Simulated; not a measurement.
# Te2Au2Rb2, PBE: a self-consistent calculation at fixed positions

Program: an electronic-structure code (development build), plane waves with its own PAW datasets. The cell is strained, with displaced atoms. It was generated, and needn't be a real material.

## Input

Lengths are in Å, energies in eV and positions fractional. Keys for the starting density, mixing and convergence are left out.

```yaml
crystal:
  lattice:
    - [5.832287, -0.132537, 0.073179]
    - [-0.11338, 5.102116, -0.087189]
    - [0.088824, -0.12371, 7.722433]
  atoms:
    - { symbol: Te, position: [0.288115, 0.986037, 0.294573] }
    - { symbol: Te, position: [0.760399, 0.974329, 0.699104] }
    - { symbol: Au, position: [0.010834, 0.003386, 0.013787] }
    - { symbol: Au, position: [0.451139, 0.987148, 0.016079] }
    - { symbol: Rb, position: [0.2984, 0.512857, 0.700231] }
    - { symbol: Rb, position: [0.760278, 0.508059, 0.292098] }
kpoints:
  mp_grid: { grid: [3, 4, 3], shift: [0.0, 0.5, 0.5] }
magnetization:
  spin_polarized: false
scf:
  occupations: { method: fermi_dirac }
  lower_state_search: "off"
hamiltonian:
  pseudopotentials: { kind: paw }
  xc: pbe
basis:
  ecutwfc: 420
```

## Result

- Free energy: -46796.0619 eV per cell, -7799.3436 eV per atom (its zero depends on the PAW datasets)
- Energy extrapolated to zero smearing: -46796.0616 eV per cell
- Valence electrons: 88
- k-points at the start of the run: 18
- Spin: not polarised

Electrons near each atom are the smooth valence density's integral over a sphere (radii in Å: Te 1.40, Au 1.40, Rb 1.40). The spheres may overlap, only waves up to 11 Å⁻¹ are summed, and the values aren't ionic charges.

| Atom | Electrons |
|---|---|
| Te 1 | 14.32 |
| Te 2 | 14.05 |
| Au 3 | 17.82 |
| Au 4 | 18.02 |
| Rb 5 | 7.46 |
| Rb 6 | 7.45 |

Long-wave Fourier components of the smooth valence density, as the integral over the cell of the density times exp(-iG·r), in electrons:

| h k l | d, Å | Re | Im |
|---|---|---|---|
| 0 0 1 | 7.718 | 21.9 | -3.51 |
| 1 0 0 | 5.827 | -3.24 | -5.41 |
| 0 1 0 | 5.096 | 44.6 | 5.04 |
| 1 0 1 | 4.702 | -11.0 | -4.41 |
| 1 0 -1 | 4.600 | 14.4 | -7.67 |
| 0 1 -1 | 4.317 | 26.7 | 2.70 |
| 0 1 1 | 4.191 | 24.6 | -3.11 |
| 1 -1 0 | 3.923 | 0.40 | -3.66 |
| 0 0 2 | 3.859 | -0.41 | -6.46 |
| 1 1 0 | 3.754 | -0.39 | -6.72 |
| 1 -1 1 | 3.556 | -29.3 | 2.59 |
| 1 -1 -1 | 3.442 | 28.9 | -10.9 |
| 1 1 -1 | 3.388 | 30.2 | -9.44 |
| 1 1 1 | 3.364 | -27.5 | -3.66 |

This state isn't known to be the ground state.
